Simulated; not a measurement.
# Cl6Rb2V2, r2SCAN: a self-consistent calculation at fixed positions

Program: an electronic-structure code (development build), plane waves with its own PAW datasets. The cell is a known structure type with other elements put in, at an estimated volume. It was generated, and needn't be a real material.

## Input

Lengths are in Å, energies in eV and positions fractional. Keys for the starting density, mixing and convergence are left out.

```yaml
crystal:
  lattice:
    - [3.592509, 6.222406, 0.0]
    - [-3.592509, 6.222406, 0.0]
    - [0.0, 0.0, 5.994142]
  atoms:
    - { symbol: Cl, position: [0.1571, 0.1571, 0.25] }
    - { symbol: Cl, position: [0.8429, 0.3142, 0.75] }
    - { symbol: Cl, position: [0.6858, 0.1571, 0.25] }
    - { symbol: Cl, position: [0.8429, 0.8429, 0.75] }
    - { symbol: Cl, position: [0.1571, 0.6858, 0.25] }
    - { symbol: Cl, position: [0.3142, 0.8429, 0.75] }
    - { symbol: Rb, position: [0.6667, 0.6666, 0.25] }
    - { symbol: Rb, position: [0.3334, 0.3333, 0.75] }
    - { symbol: V, position: [0.0, 0.0, 0.0] }
    - { symbol: V, position: [0.0, 0.0, 0.5] }
kpoints:
  mp_grid: { grid: [3, 3, 3], shift: [0.0, 0.0, 0.0] }
magnetization:
  spin_polarized: false
scf:
  occupations: { method: fermi_dirac }
  lower_state_search: "off"
hamiltonian:
  pseudopotentials: { kind: paw }
  xc: r2scan
basis:
  ecutwfc: 500
```

## Result

- Free energy: -18907.1275 eV per cell, -1890.7128 eV per atom (its zero depends on the PAW datasets)
- Energy extrapolated to zero smearing: -18906.8543 eV per cell
- Valence electrons: 86
- k-points at the start of the run: 8
- Spin: not polarised

Electrons near each atom are the smooth valence density's integral over a sphere (radii in Å: Cl 1.28, Rb 1.40, V 1.40). The spheres may overlap, only waves up to 11 Å⁻¹ are summed, and the values aren't ionic charges.

| Atom | Electrons |
|---|---|
| Cl 1 | 6.28 |
| Cl 2 | 6.28 |
| Cl 3 | 6.28 |
| Cl 4 | 6.28 |
| Cl 5 | 6.28 |
| Cl 6 | 6.28 |
| Rb 7 | 7.43 |
| Rb 8 | 7.43 |
| V 9 | 12.07 |
| V 10 | 12.07 |

Long-wave Fourier components of the smooth valence density, as its integral over the cell times exp(-iG·r), in electrons:

| h k l | d, Å | Re | Im |
|---|---|---|---|
| 1 0 0 | 6.222 | 24.2 | 0.00 |
| 0 1 0 | 6.222 | 24.2 | 0.00 |
| 1 1 0 | 6.222 | 24.2 | 0.00 |
| 0 1 1 | 4.317 | 2.57 | 0.00 |
| 0 1 -1 | 4.317 | -2.57 | 0.00 |
| 1 0 1 | 4.317 | 2.57 | 0.00 |
| 1 0 -1 | 4.317 | -2.57 | 0.00 |
| 1 1 1 | 4.317 | -2.57 | 0.00 |
| 1 1 -1 | 4.317 | 2.57 | 0.00 |
| 1 -1 0 | 3.592 | 20.2 | -0.01 |
| 2 1 0 | 3.592 | 20.2 | 0.00 |
| 1 2 0 | 3.592 | 20.2 | 0.00 |
| 2 0 0 | 3.111 | 1.82 | 0.00 |
| 0 2 0 | 3.111 | 1.82 | 0.00 |

This state isn't known to be the ground state.
